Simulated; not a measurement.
# Sr2F2Cl2, r2SCAN: a self-consistent calculation at fixed positions

Program: an electronic-structure code (development build), plane waves with its own PAW datasets. The cell matches entry 9013892 of the Crystallography Open Database, at 1.020 times its volume per atom.

## Input

Lengths are in Å, energies in eV and positions fractional. Keys for the starting density, mixing and convergence are left out.

```yaml
crystal:
  lattice:
    - [4.153717, 0.0, 0.0]
    - [0.0, 4.153717, 0.0]
    - [0.0, 0.0, 7.004811]
  atoms:
    - { symbol: Sr, position: [0.25, 0.25, 0.2015] }
    - { symbol: Sr, position: [0.75, 0.75, 0.7985] }
    - { symbol: F, position: [0.75, 0.25, 0.0] }
    - { symbol: F, position: [0.25, 0.75, 0.0] }
    - { symbol: Cl, position: [0.25, 0.25, 0.6429] }
    - { symbol: Cl, position: [0.75, 0.75, 0.3571] }
kpoints:
  mp_grid: { grid: [4, 4, 3], shift: [0.5, 0.5, 0.0] }
magnetization:
  spin_polarized: false
scf:
  occupations: { method: fermi_dirac }
  lower_state_search: "off"
hamiltonian:
  pseudopotentials: { kind: paw }
  xc: r2scan
basis:
  ecutwfc: 500
```

## Result

- Free energy: -10912.6322 eV per cell, -1818.7720 eV per atom (its zero depends on the PAW datasets)
- Energy extrapolated to zero smearing: -10912.6322 eV per cell
- Valence electrons: 48
- k-points at the start of the run: 6
- Spin: not polarised

Electrons near each atom are the smooth valence density's integral over a sphere (radii in Å: Sr 1.40, F 0.96, Cl 1.28). The spheres may overlap, only waves up to 11 Å⁻¹ are summed, and the values aren't ionic charges.

| Atom | Electrons |
|---|---|
| Sr 1 | 7.99 |
| Sr 2 | 7.99 |
| F 3 | 6.75 |
| F 4 | 6.75 |
| Cl 5 | 6.27 |
| Cl 6 | 6.27 |

Long-wave Fourier components of the smooth valence density, as its integral over the cell times exp(-iG·r), in electrons:

| h k l | d, Å | Re | Im |
|---|---|---|---|
| 0 0 1 | 7.005 | 10.7 | 0.00 |
| 0 1 1 | 3.573 | -3.70 | 0.00 |
| 0 1 -1 | 3.573 | 3.70 | 0.00 |
| 1 0 1 | 3.573 | -3.70 | 0.00 |
| 1 0 -1 | 3.573 | 3.70 | 0.00 |
| 0 0 2 | 3.502 | 1.10 | 0.00 |
| 1 1 0 | 2.937 | -4.96 | 0.00 |
| 1 -1 0 | 2.937 | 4.96 | 0.00 |
| 1 1 1 | 2.709 | 11.8 | 0.00 |
| 1 1 -1 | 2.709 | 11.8 | 0.00 |
| 1 -1 1 | 2.709 | -11.8 | 0.00 |
| 1 -1 -1 | 2.709 | -11.8 | 0.00 |
| 0 1 2 | 2.678 | -10.3 | 0.00 |
| 0 1 -2 | 2.678 | 10.3 | 0.00 |

This state isn't known to be the ground state.
